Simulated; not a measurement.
# Ca2Pd2Ga2H2, RPBE +U: a self-consistent calculation at fixed positions

Program: an electronic-structure code (development build), plane waves with its own PAW datasets. The cell is a known structure type with other elements put in, at an estimated volume. It was generated, and needn't be a real material.

## Input

Lengths are in Å, energies in eV and positions fractional. Keys for the starting density, mixing and convergence are left out.

```yaml
crystal:
  lattice:
    - [4.110589, 0.0, 0.0]
    - [0.0, 4.110589, 0.0]
    - [0.0, 0.0, 7.97519]
  atoms:
    - { symbol: Ca, position: [0.25, 0.25, 0.15473] }
    - { symbol: Ca, position: [0.75, 0.75, 0.84527] }
    - { symbol: Pd, position: [0.75, 0.25, 0.5] }
    - { symbol: Pd, position: [0.25, 0.75, 0.5] }
    - { symbol: Ga, position: [0.25, 0.25, 0.65441] }
    - { symbol: Ga, position: [0.75, 0.75, 0.34559] }
    - { symbol: H, position: [0.75, 0.25, 0.0] }
    - { symbol: H, position: [0.25, 0.75, 0.0] }
kpoints:
  mp_grid: { grid: [5, 5, 3], shift: [0.5, 0.5, 0.0] }
magnetization:
  spin_polarized: false
scf:
  occupations: { method: fermi_dirac, width: 0.05 }
  lower_state_search: "off"
hamiltonian:
  pseudopotentials: { kind: paw }
  xc: rpbe
  hubbard:
    projectors: all-electron-ortho-atomic
    sites: [{ species: Pd, l: d, u: 2.66, j: 0.63 }]
basis:
  ecutwfc: 420
```

## Result

- Free energy: -25215.4680 eV per cell, -3151.9335 eV per atom (its zero depends on the PAW datasets)
- Energy extrapolated to zero smearing: -25215.4511 eV per cell
- Valence electrons: 84
- k-points at the start of the run: 12
- Spin: not polarised

Electrons near each atom are the smooth valence density's integral over a sphere (radii in Å: Ca 1.40, Pd 1.40, Ga 1.40, H 0.66). The spheres may overlap, only waves up to 11 Å⁻¹ are summed, and the values aren't ionic charges.

| Atom | Electrons |
|---|---|
| Ca 1 | 8.39 |
| Ca 2 | 8.39 |
| Pd 3 | 17.59 |
| Pd 4 | 17.59 |
| Ga 5 | 12.41 |
| Ga 6 | 12.41 |
| H 7 | 0.65 |
| H 8 | 0.65 |

Eigenvalues of the Hubbard occupation matrices (for one spin):

- Pd 3 4d: 0.93 0.94 0.94 0.94 0.96
- Pd 4 4d: 0.93 0.94 0.94 0.94 0.96

Long-wave Fourier components of the smooth valence density, as its integral over the cell times exp(-iG·r), in electrons:

| h k l | d, Å | Re | Im |
|---|---|---|---|
| 0 0 1 | 7.975 | -35.4 | 0.00 |
| 0 0 2 | 3.988 | 17.2 | 0.00 |
| 0 1 1 | 3.654 | 5.80 | 0.00 |
| 0 1 -1 | 3.654 | -5.80 | 0.00 |
| 1 0 1 | 3.654 | 5.80 | 0.00 |
| 1 0 -1 | 3.654 | -5.80 | 0.00 |
| 1 1 0 | 2.907 | -4.41 | 0.00 |
| 1 -1 0 | 2.907 | 4.41 | 0.00 |
| 0 1 2 | 2.862 | -26.4 | 0.00 |
| 0 1 -2 | 2.862 | 26.4 | 0.00 |
| 1 0 2 | 2.862 | -26.4 | 0.00 |
| 1 0 -2 | 2.862 | 26.4 | 0.00 |
| 1 1 1 | 2.731 | -16.2 | 0.00 |
| 1 1 -1 | 2.731 | -16.2 | 0.00 |

This state isn't known to be the ground state.
